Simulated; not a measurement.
# Bi8Ti4, r2SCAN: a self-consistent calculation at fixed positions

Program: an electronic-structure code (development build), plane waves with its own PAW datasets. The cell is a slab in vacuum. It was generated, and needn't be a real material.

## Input

Lengths are in Å, energies in eV and positions fractional. Keys for the starting density, mixing and convergence are left out.

```yaml
crystal:
  lattice:
    - [5.780736, 0.0, 0.0]
    - [-2.944515, 5.195101, 0.0]
    - [0.0, 0.0, 25.31992503]
  atoms:
    - { symbol: Bi, position: [0.402972, 0.236521, 0.46778534] }
    - { symbol: Bi, position: [0.401503, 0.246515, 0.58681379] }
    - { symbol: Bi, position: [0.893417, 0.725997, 0.39843104] }
    - { symbol: Bi, position: [0.428564, 0.750531, 0.66429601] }
    - { symbol: Bi, position: [0.746834, 0.91424, 0.529744] }
    - { symbol: Bi, position: [0.072223, 0.575222, 0.53642644] }
    - { symbol: Bi, position: [0.566436, 0.072, 0.335704] }
    - { symbol: Bi, position: [0.243897, 0.415566, 0.33969643] }
    - { symbol: Ti, position: [0.900597, 0.251137, 0.43138547] }
    - { symbol: Ti, position: [0.896121, 0.235457, 0.6209528] }
    - { symbol: Ti, position: [0.417047, 0.750987, 0.43018999] }
    - { symbol: Ti, position: [0.92172, 0.756844, 0.6302762] }
kpoints:
  mp_grid: { grid: [4, 4, 1], shift: [0.5, 0.0, 0.0] }
magnetization:
  spin_polarized: false
scf:
  occupations: { method: fermi_dirac }
  lower_state_search: "off"
hamiltonian:
  pseudopotentials: { kind: paw }
  xc: r2scan
efield:
  axis: 3
  dipole_correction: true
  amplitude: -0.118
basis:
  ecutwfc: 500
```

## Result

- Free energy: -109304.6625 eV per cell, -9108.7219 eV per atom (its zero depends on the PAW datasets)
- Energy extrapolated to zero smearing: -109304.5052 eV per cell
- Valence electrons: 168
- k-points at the start of the run: 8
- Spin: not polarised

Electrons near each atom are the smooth valence density's integral over a sphere (radii in Å: Bi 1.40, Ti 1.40). The spheres may overlap, only waves up to 11 Å⁻¹ are summed, and the values aren't ionic charges.

| Atom | Electrons |
|---|---|
| Bi 1 | 12.90 |
| Bi 2 | 12.90 |
| Bi 3 | 12.86 |
| Bi 4 | 12.87 |
| Bi 5 | 12.92 |
| Bi 6 | 12.92 |
| Bi 7 | 12.81 |
| Bi 8 | 12.84 |
| Ti 9 | 10.78 |
| Ti 10 | 10.73 |
| Ti 11 | 10.78 |
| Ti 12 | 10.63 |

Long-wave Fourier components of the smooth valence density, as the integral over the cell of the density times exp(-iG·r), in electrons:

| h k l | d, Å | Re | Im |
|---|---|---|---|
| 0 0 1 | 25.320 | -130 | -3.66 |
| 0 0 2 | 12.660 | 45.2 | 2.62 |
| 0 0 3 | 8.440 | 22.9 | 1.28 |
| 0 0 4 | 6.330 | -38.4 | -1.79 |
| 0 1 0 | 5.195 | 0.91 | 0.23 |
| 0 1 1 | 5.089 | -12.0 | 2.21 |
| 0 1 -1 | 5.089 | 11.1 | 0.29 |
| 1 -1 0 | 5.074 | -9.92 | 16.8 |
| 0 0 5 | 5.064 | 15.4 | -3.58 |
| 1 0 0 | 5.029 | -4.69 | -0.30 |
| 1 -1 1 | 4.975 | 7.19 | -6.53 |
| 1 -1 -1 | 4.975 | 3.71 | -12.0 |
| 1 0 1 | 4.933 | -3.28 | 3.60 |
| 1 0 -1 | 4.933 | 2.80 | -7.21 |

This state isn't known to be the ground state.
